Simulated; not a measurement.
# Os2As4, PBE: a self-consistent calculation at fixed positions

Program: an electronic-structure code (development build), plane waves with its own PAW datasets. The cell is strained, with displaced atoms. It was generated, and needn't be a real material.

## Input

Lengths are in Å, energies in eV and positions fractional. Keys for the starting density, mixing and convergence are left out.

```yaml
crystal:
  lattice:
    - [5.403954, -0.040276, 0.004811]
    - [-0.046003, 6.126338, 0.035971]
    - [0.002664, 0.017442, 2.961561]
  atoms:
    - { symbol: Os, position: [0.004935, 0.000168, 0.998238] }
    - { symbol: Os, position: [0.501756, 0.510036, 0.507161] }
    - { symbol: As, position: [0.170168, 0.366825, 0.959202] }
    - { symbol: As, position: [0.836111, 0.642574, 0.996218] }
    - { symbol: As, position: [0.66567, 0.122084, 0.533682] }
    - { symbol: As, position: [0.329922, 0.861813, 0.503967] }
kpoints:
  mp_grid: { grid: [4, 3, 6], shift: [0.5, 0.0, 0.5] }
magnetization:
  spin_polarized: false
scf:
  occupations: { method: fermi_dirac }
  lower_state_search: "off"
hamiltonian:
  pseudopotentials: { kind: paw }
  xc: pbe
basis:
  ecutwfc: 420
```

## Result

- Free energy: -42194.4041 eV per cell, -7032.4007 eV per atom (its zero depends on the PAW datasets)
- Energy extrapolated to zero smearing: -42194.4021 eV per cell
- Valence electrons: 92
- k-points at the start of the run: 36
- Spin: not polarised

Electrons near each atom are the smooth valence density's integral over a sphere (radii in Å: Os 1.40, As 1.40). The spheres may overlap, only waves up to 11 Å⁻¹ are summed, and the values aren't ionic charges.

| Atom | Electrons |
|---|---|
| Os 1 | 15.29 |
| Os 2 | 15.22 |
| As 3 | 14.45 |
| As 4 | 14.50 |
| As 5 | 14.39 |
| As 6 | 14.54 |

Long-wave Fourier components of the smooth valence density, as the integral over the cell of the density times exp(-iG·r), in electrons:

| h k l | d, Å | Re | Im |
|---|---|---|---|
| 0 1 0 | 6.125 | 0.96 | 2.29 |
| 1 0 0 | 5.404 | 0.11 | -0.69 |
| 1 -1 0 | 4.083 | 8.33 | 1.18 |
| 1 1 0 | 4.022 | 6.97 | 0.35 |
| 0 2 0 | 3.063 | 13.8 | -1.14 |
| 0 0 1 | 2.961 | -0.08 | 5.63 |
| 2 0 0 | 2.702 | -2.85 | -0.55 |
| 1 -2 0 | 2.682 | -32.5 | -0.52 |
| 0 1 1 | 2.679 | -5.54 | -1.16 |
| 0 1 -1 | 2.654 | -11.0 | -0.28 |
| 1 2 0 | 2.647 | 30.5 | 1.61 |
| 1 0 1 | 2.599 | 33.7 | -0.07 |
| 1 0 -1 | 2.595 | 32.9 | 0.18 |
| 2 -1 0 | 2.486 | 22.0 | -1.05 |

This state isn't known to be the ground state.
